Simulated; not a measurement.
# P2S7Cs, a composed functional: a self-consistent calculation at fixed positions

Program: an electronic-structure code (development build), plane waves with its own PAW datasets. The cell is a crystal's, with a point defect. It was generated, and needn't be a real material.

## Input

Lengths are in Å, energies in eV and positions fractional. Keys for the starting density, mixing and convergence are left out.

```yaml
crystal:
  lattice:
    - [4.302712, 4.762469, 0.001421]
    - [4.301, -4.760922, -0.000542]
    - [0.955841, -0.001202, -6.665442]
  atoms:
    - { symbol: P, position: [0.946951, 0.680601, 0.575649] }
    - { symbol: P, position: [0.347245, 0.063902, 0.393706] }
    - { symbol: S, position: [0.686482, 0.658649, 0.753762] }
    - { symbol: S, position: [0.353281, 0.324516, 0.201738] }
    - { symbol: S, position: [0.867221, 0.527115, 0.33084] }
    - { symbol: S, position: [0.441215, 0.127875, 0.664508] }
    - { symbol: S, position: [0.171049, 0.559398, 0.713678] }
    - { symbol: S, position: [0.457624, 0.834435, 0.265795] }
    - { symbol: S, position: [0.99243, 0.989955, 0.498995] }
    - { symbol: Cs, position: [0.875538, 0.093815, 0.013034] }
kpoints:
  mp_grid: { grid: [3, 3, 3], shift: [0.5, 0.5, 0.0] }
magnetization:
  spin_polarized: false
scf:
  occupations: { method: cold, width: 0.1704 }
  lower_state_search: "off"
hamiltonian:
  pseudopotentials: { kind: paw }
  xc: { exchange: r2scan, correlation: pbesol }
basis:
  ecutwfc: 500
```

## Result

- Free energy: -13580.5201 eV per cell, -1358.0520 eV per atom (its zero depends on the PAW datasets)
- Energy extrapolated to zero smearing: -13580.5252 eV per cell
- Valence electrons: 61
- k-points at the start of the run: 14
- Spin: not polarised

Electrons near each atom are the smooth valence density's integral over a sphere (radii in Å: P 1.39, S 1.32, Cs 1.40). The spheres may overlap, only waves up to 11 Å⁻¹ are summed, and the values aren't ionic charges.

| Atom | Electrons |
|---|---|
| P 1 | 5.95 |
| P 2 | 5.56 |
| S 3 | 5.41 |
| S 4 | 5.34 |
| S 5 | 5.24 |
| S 6 | 5.29 |
| S 7 | 5.38 |
| S 8 | 5.46 |
| S 9 | 5.56 |
| Cs 10 | 6.70 |

Long-wave Fourier components of the smooth valence density, as its integral over the cell times exp(-iG·r), in electrons:

| h k l | d, Å | Re | Im |
|---|---|---|---|
| 0 0 1 | 6.665 | -9.88 | -1.17 |
| 1 0 0 | 6.350 | 2.47 | -0.07 |
| 0 1 0 | 6.347 | 3.94 | 1.65 |
| 0 1 1 | 4.861 | -4.29 | -8.67 |
| 1 0 1 | 4.861 | -4.08 | 7.27 |
| 1 -1 0 | 4.762 | 2.44 | -4.20 |
| 1 0 -1 | 4.373 | 0.48 | 0.74 |
| 0 1 -1 | 4.371 | 3.68 | -2.16 |
| 1 1 0 | 4.258 | -7.80 | 1.55 |
| 1 -1 -1 | 3.875 | 1.12 | 10.1 |
| 1 -1 1 | 3.874 | 2.06 | 11.3 |
| 1 1 1 | 3.845 | 1.02 | 0.42 |
| 1 1 -1 | 3.378 | 10.0 | 0.64 |
| 0 0 2 | 3.333 | -6.20 | -2.75 |

This state isn't known to be the ground state.
